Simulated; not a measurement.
# Ta5Sb4, r2SCAN: a self-consistent calculation at fixed positions

Program: an electronic-structure code (development build), plane waves with its own PAW datasets. The cell is strained, with displaced atoms. It was generated, and needn't be a real material.

## Input

Lengths are in Å, energies in eV and positions fractional. Keys for the starting density, mixing and convergence are left out.

```yaml
crystal:
  lattice:
    - [0.018951, 0.008437, 3.497186]
    - [5.054449, -5.075076, 1.763782]
    - [5.044247, 5.083825, -1.709025]
  atoms:
    - { symbol: Ta, position: [0.021412, 0.972069, 0.98225] }
    - { symbol: Ta, position: [0.379964, 0.036546, 0.694475] }
    - { symbol: Ta, position: [0.296181, 0.309918, 0.05741] }
    - { symbol: Ta, position: [0.699534, 0.974398, 0.304121] }
    - { symbol: Ta, position: [0.648617, 0.688405, 0.942464] }
    - { symbol: Sb, position: [0.096656, 0.272052, 0.377356] }
    - { symbol: Sb, position: [0.289416, 0.664553, 0.257349] }
    - { symbol: Sb, position: [0.964247, 0.736349, 0.677909] }
    - { symbol: Sb, position: [0.692557, 0.354229, 0.742797] }
kpoints:
  mp_grid: { grid: [5, 3, 3], shift: [0.0, 0.0, 0.5] }
magnetization:
  spin_polarized: false
scf:
  occupations: { method: fermi_dirac }
  lower_state_search: "off"
hamiltonian:
  pseudopotentials: { kind: paw }
  xc: r2scan
basis:
  ecutwfc: 500
```

## Result

- Free energy: -75716.9318 eV per cell, -8412.9924 eV per atom (its zero depends on the PAW datasets)
- Energy extrapolated to zero smearing: -75716.8680 eV per cell
- Valence electrons: 125
- k-points at the start of the run: 23
- Spin: not polarised

Electrons near each atom are the smooth valence density's integral over a sphere (radii in Å: Ta 1.40, Sb 1.40). The spheres may overlap, only waves up to 11 Å⁻¹ are summed, and the values aren't ionic charges.

| Atom | Electrons |
|---|---|
| Ta 1 | 11.58 |
| Ta 2 | 11.37 |
| Ta 3 | 11.20 |
| Ta 4 | 11.21 |
| Ta 5 | 11.58 |
| Sb 6 | 13.37 |
| Sb 7 | 13.34 |
| Sb 8 | 13.58 |
| Sb 9 | 13.35 |

Long-wave Fourier components of the smooth valence density, as its integral over the cell times exp(-iG·r), in electrons:

| h k l | d, Å | Re | Im |
|---|---|---|---|
| 0 0 1 | 7.171 | 8.27 | 3.97 |
| 0 1 0 | 7.159 | 7.06 | 2.18 |
| 0 1 -1 | 5.084 | 0.93 | 5.29 |
| 0 1 1 | 5.049 | -3.80 | 5.24 |
| 0 0 2 | 3.585 | -18.7 | 3.91 |
| 0 2 0 | 3.579 | -16.5 | 3.47 |
| 1 1 0 | 3.316 | -3.14 | 3.42 |
| 1 0 0 | 3.312 | 4.67 | -3.79 |
| 1 1 -1 | 3.302 | 0.96 | -1.79 |
| 1 0 -1 | 3.293 | 11.5 | 1.42 |
| 0 1 -2 | 3.215 | -1.38 | -5.91 |
| 0 2 -1 | 3.211 | 9.37 | 1.11 |
| 0 1 2 | 3.197 | 7.57 | -4.18 |
| 0 2 1 | 3.194 | -2.34 | 1.96 |

This state isn't known to be the ground state.
